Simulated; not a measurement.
# HgSnCu2Se4, LDA +U with spin-orbit coupling: a self-consistent calculation at fixed positions

Program: an electronic-structure code (development build), plane waves with its own PAW datasets. The cell is a known structure type with other elements put in, then strained and with its atoms displaced. It was generated, and needn't be a real material.

## Input

Lengths are in Å, energies in eV and positions fractional. Keys for the starting density, mixing and convergence are left out.

```yaml
crystal:
  lattice:
    - [0.030643, 5.927352, 0.049734]
    - [5.895041, 0.030643, -0.119859]
    - [3.079483, 2.930599, -5.663071]
  atoms:
    - { symbol: Hg, position: [0.995674, 0.014505, 0.99683] }
    - { symbol: Sn, position: [0.509698, 0.488231, 0.998826] }
    - { symbol: Cu, position: [0.243405, 0.756232, 0.48961], spin: 1, spin_axis: [0.43489, 0.41386, -0.79974] }
    - { symbol: Cu, position: [0.731726, 0.253208, 0.499498], spin: 1, spin_axis: [0.43489, 0.41386, -0.79974] }
    - { symbol: Se, position: [0.5984, 0.590153, 0.260647] }
    - { symbol: Se, position: [0.406789, 0.901758, 0.730437] }
    - { symbol: Se, position: [0.126026, 0.116523, 0.265785] }
    - { symbol: Se, position: [0.880012, 0.413704, 0.72427] }
kpoints:
  mp_grid: { grid: [4, 4, 3], shift: [0.0, 0.0, 0.5] }
magnetization:
  noncollinear: true
  spin_orbit: true
scf:
  occupations: { method: fermi_dirac }
hamiltonian:
  pseudopotentials: { kind: paw_fr }
  xc: lda
  hubbard:
    projectors: all-electron-ortho-atomic
    sites: [{ species: Cu, l: d, u_eff: 3.24 }]
basis:
  ecutwfc: 420
```

## Result

- Free energy: -54089.5873 eV per cell, -6761.1984 eV per atom (its zero depends on the PAW datasets)
- Energy extrapolated to zero smearing: -54089.5841 eV per cell
- Valence electrons: 136
- k-points at the start of the run: 48
- Spin: spinor wavefunctions, with every site's spin moment under 0.01 μB

Electrons near each atom are the smooth valence density's integral over a sphere (radii in Å: Hg 1.40, Sn 1.40, Cu 1.40, Se 1.40). The spheres may overlap, only waves up to 11 Å⁻¹ are summed, and the values aren't ionic charges.

| Atom | Electrons |
|---|---|
| Hg 1 | 18.61 |
| Sn 2 | 12.45 |
| Cu 3 | 18.60 |
| Cu 4 | 18.68 |
| Se 5 | 15.13 |
| Se 6 | 15.09 |
| Se 7 | 15.13 |
| Se 8 | 15.15 |

Eigenvalues of the Hubbard occupation matrices (spin and orbital together):

- Cu 3 3d: 0.98 0.98 0.98 0.98 0.99 0.99 0.99 0.99 0.99 0.99
- Cu 4 3d: 0.98 0.98 0.98 0.98 0.99 0.99 0.99 0.99 0.99 0.99

Long-wave Fourier components of the smooth valence density, as its integral over the cell times exp(-iG·r), in electrons:

| h k l | d, Å | Re | Im |
|---|---|---|---|
| 0 0 1 | 5.624 | -12.4 | -0.95 |
| 0 1 1 | 5.309 | 3.91 | -0.57 |
| 1 0 0 | 5.281 | 1.33 | 1.03 |
| 1 0 1 | 5.206 | 1.81 | 1.34 |
| 0 1 0 | 5.132 | 3.94 | -3.28 |
| 1 1 1 | 4.201 | -7.04 | -11.2 |
| 1 -1 0 | 4.155 | -7.13 | -6.80 |
| 1 -1 -1 | 3.410 | 53.7 | 49.1 |
| 1 1 2 | 3.394 | 52.7 | 49.7 |
| 1 1 0 | 3.338 | 50.3 | -43.6 |
| 1 -1 1 | 3.278 | 53.9 | -39.8 |
| 0 1 2 | 3.224 | 5.00 | 0.30 |
| 1 0 -1 | 3.193 | 9.27 | 0.57 |
| 1 0 2 | 3.144 | 9.57 | 1.49 |

This state isn't known to be the ground state.
